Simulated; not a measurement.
# Zn6Ti4, r2SCAN: a self-consistent calculation at fixed positions

Program: an electronic-structure code (development build), plane waves with its own PAW datasets. The cell is a known structure type with other elements put in, at an estimated volume. It was generated, and needn't be a real material.

## Input

Lengths are in Å, energies in eV and positions fractional. Keys for the starting density, mixing and convergence are left out.

```yaml
crystal:
  lattice:
    - [3.225505, 0.0, 0.0]
    - [0.0, 3.225505, 0.0]
    - [0.0, 0.0, 14.375651]
  atoms:
    - { symbol: Zn, position: [0.0, 0.5, 0.245] }
    - { symbol: Zn, position: [0.5, 0.0, 0.755] }
    - { symbol: Zn, position: [0.0, 0.5, 0.665] }
    - { symbol: Zn, position: [0.5, 0.0, 0.335] }
    - { symbol: Ti, position: [0.0, 0.5, 0.435] }
    - { symbol: Ti, position: [0.5, 0.0, 0.565] }
    - { symbol: Zn, position: [0.0, 0.5, 0.045] }
    - { symbol: Zn, position: [0.5, 0.0, 0.955] }
    - { symbol: Ti, position: [0.0, 0.5, 0.855] }
    - { symbol: Ti, position: [0.5, 0.0, 0.145] }
kpoints:
  mp_grid: { grid: [6, 6, 2], shift: [0.0, 0.0, 0.0] }
magnetization:
  spin_polarized: false
scf:
  occupations: { method: fermi_dirac }
  lower_state_search: "off"
hamiltonian:
  pseudopotentials: { kind: paw }
  xc: r2scan
basis:
  ecutwfc: 500
```

## Result

- Free energy: -29970.9017 eV per cell, -2997.0902 eV per atom (its zero depends on the PAW datasets)
- Energy extrapolated to zero smearing: -29970.7307 eV per cell
- Valence electrons: 120
- k-points at the start of the run: 20
- Spin: not polarised

Electrons near each atom are the smooth valence density's integral over a sphere (radii in Å: Zn 1.40, Ti 1.40). The spheres may overlap, only waves up to 11 Å⁻¹ are summed, and the values aren't ionic charges.

| Atom | Electrons |
|---|---|
| Zn 1 | 11.60 |
| Zn 2 | 11.60 |
| Zn 3 | 11.59 |
| Zn 4 | 11.59 |
| Ti 5 | 10.81 |
| Ti 6 | 10.81 |
| Zn 7 | 11.57 |
| Zn 8 | 11.57 |
| Ti 9 | 10.97 |
| Ti 10 | 10.97 |

Long-wave Fourier components of the smooth valence density, as its integral over the cell times exp(-iG·r), in electrons:

| h k l | d, Å | Re | Im |
|---|---|---|---|
| 0 0 1 | 14.376 | 4.24 | 0.00 |
| 0 0 2 | 7.188 | -4.69 | 0.00 |
| 0 0 3 | 4.792 | 7.82 | 0.00 |
| 0 0 4 | 3.594 | 0.75 | 0.00 |
| 0 1 1 | 3.147 | 0.00 | 1.26 |
| 0 1 -1 | 3.147 | 0.00 | -1.26 |
| 1 0 1 | 3.147 | 0.00 | -1.26 |
| 1 0 -1 | 3.147 | 0.00 | 1.26 |
| 0 1 2 | 2.943 | 0.00 | 0.47 |
| 0 1 -2 | 2.943 | 0.00 | -0.47 |
| 1 0 2 | 2.943 | 0.00 | -0.47 |
| 1 0 -2 | 2.943 | 0.00 | 0.47 |
| 0 0 5 | 2.875 | 1.76 | 0.00 |
| 0 1 3 | 2.676 | 0.00 | 2.71 |

This state isn't known to be the ground state.
